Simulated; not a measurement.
# AgPtTe2, a composed functional: a self-consistent calculation at fixed positions

Program: an electronic-structure code (development build), plane waves with its own PAW datasets. The cell is a known structure type with other elements put in, at an estimated volume. It was generated, and needn't be a real material.

## Input

Lengths are in Å, energies in eV and positions fractional. Keys for the starting density, mixing and convergence are left out.

```yaml
crystal:
  lattice:
    - [0.0, 3.778911, 0.0]
    - [3.778911, 0.0, 0.0]
    - [1.889456, 1.889456, -7.336101]
  atoms:
    - { symbol: Ag, position: [0.75, 0.25, 0.5] }
    - { symbol: Pt, position: [0.0, 0.0, 0.0] }
    - { symbol: Te, position: [0.369, 0.369, 0.262] }
    - { symbol: Te, position: [0.631, 0.631, 0.738] }
kpoints:
  mp_grid: { grid: [3, 3, 2], shift: [0, 0, 0] }
magnetization:
  spin_polarized: false
scf:
  occupations: { method: fermi_dirac, width: 0.0311 }
hamiltonian:
  pseudopotentials: { kind: paw }
  xc:
    exchange: pbe
    correlation: pbe
    exx: { coeff: 0.378, omega: 0.335 }
basis:
  ecutwfc: 420
```

## Result

The hybrid ran on the mesh above. Its free energy and density were then corrected to a 5×5×3 mesh, by adding the change that a PBE run showed between the two meshes.

- Free energy: -34092.1781 eV per cell, -8523.0445 eV per atom (its zero depends on the PAW datasets)
- Valence electrons: 69
- k-points at the start of the run: 8
- Spin: not polarised

Electrons near each atom are the smooth valence density's integral over a sphere (radii in Å: Ag 1.40, Pt 1.40, Te 1.40). The spheres may overlap, only waves up to 11 Å⁻¹ are summed, and the values aren't ionic charges.

| Atom | Electrons |
|---|---|
| Ag 1 | 18.40 |
| Pt 2 | 16.60 |
| Te 3 | 14.00 |
| Te 4 | 14.00 |

Long-wave Fourier components of the smooth valence density, as its integral over the cell times exp(-iG·r), in electrons:

| h k l | d, Å | Re | Im |
|---|---|---|---|
| 0 0 1 | 7.336 | -3.26 | 0.00 |
| 0 0 2 | 3.668 | 5.59 | 0.00 |
| 0 1 1 | 3.659 | -2.02 | 14.3 |
| 1 0 1 | 3.659 | -2.02 | -14.3 |
| 0 1 0 | 3.659 | -2.02 | -14.3 |
| 1 0 0 | 3.659 | -2.02 | 14.3 |
| 0 1 2 | 2.990 | 25.4 | -12.6 |
| 0 1 -1 | 2.990 | 25.4 | 12.6 |
| 1 0 2 | 2.990 | 25.4 | 12.6 |
| 1 0 -1 | 2.990 | 25.4 | -12.6 |
| 1 1 1 | 2.672 | 15.0 | 0.00 |
| 1 -1 0 | 2.672 | 14.9 | 0.00 |
| 1 1 0 | 2.511 | 18.7 | 0.00 |
| 1 1 2 | 2.511 | 18.7 | 0.00 |

This state isn't known to be the ground state.
